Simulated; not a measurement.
# Cu2, PBE: a self-consistent calculation at fixed positions

Program: an electronic-structure code (development build), plane waves with its own PAW datasets. The system is an isolated atom, molecule or cluster in a periodic box.

## Input

Lengths are in Å, energies in eV and positions fractional. Keys for the starting density, mixing and convergence are left out.

```yaml
crystal:
  lattice:
    - [9.962669, 0.0, 0.0]
    - [0.0, 8.94329, 0.0]
    - [0.0, 0.0, 9.997908]
  atoms:
    - { symbol: Cu, position: [0.087876, 0.000298, 0.882168] }
    - { symbol: Cu, position: [0.913738, 0.237829, 0.913779] }
kpoints:
  mp_grid: { grid: [1, 1, 1], shift: [0.0, 0.0, 0.0] }
magnetization:
  spin_polarized: false
scf:
  occupations: { method: fermi_dirac }
  lower_state_search: "off"
hamiltonian:
  pseudopotentials: { kind: paw }
  xc: pbe
basis:
  ecutwfc: 420
```

## Result

- Free energy: -13244.9845 eV per cell, -6622.4923 eV per atom (its zero depends on the PAW datasets)
- Energy extrapolated to zero smearing: -13244.9804 eV per cell
- Valence electrons: 38
- k-points at the start of the run: 1
- Spin: not polarised

Electrons near each atom are the smooth valence density's integral over a sphere (radii in Å: Cu 1.40). The spheres may overlap, only waves up to 11 Å⁻¹ are summed, and the values aren't ionic charges.

| Atom | Electrons |
|---|---|
| Cu 1 | 17.94 |
| Cu 2 | 17.94 |

Long-wave Fourier components of the smooth valence density, as its integral over the cell times exp(-iG·r), in electrons:

| h k l | d, Å | Re | Im |
|---|---|---|---|
| 0 0 1 | 9.998 | 29.4 | 22.0 |
| 1 0 0 | 9.963 | 31.6 | -0.16 |
| 0 1 0 | 8.943 | 19.8 | -18.4 |
| 1 0 1 | 7.057 | 26.0 | 19.2 |
| 1 0 -1 | 7.057 | 22.9 | -17.3 |
| 0 1 1 | 6.666 | 23.7 | -2.54 |
| 0 1 -1 | 6.666 | 5.15 | -28.0 |
| 1 1 0 | 6.655 | 25.5 | -23.9 |
| 1 -1 0 | 6.655 | 7.43 | 6.82 |
| 1 1 1 | 5.540 | 33.0 | -3.71 |
| 1 1 -1 | 5.540 | 6.06 | -34.0 |
| 1 -1 1 | 5.540 | 2.42 | 12.8 |
| 1 -1 -1 | 5.540 | 6.43 | 0.66 |
| 0 0 2 | 4.999 | 9.51 | 32.0 |

This state isn't known to be the ground state.
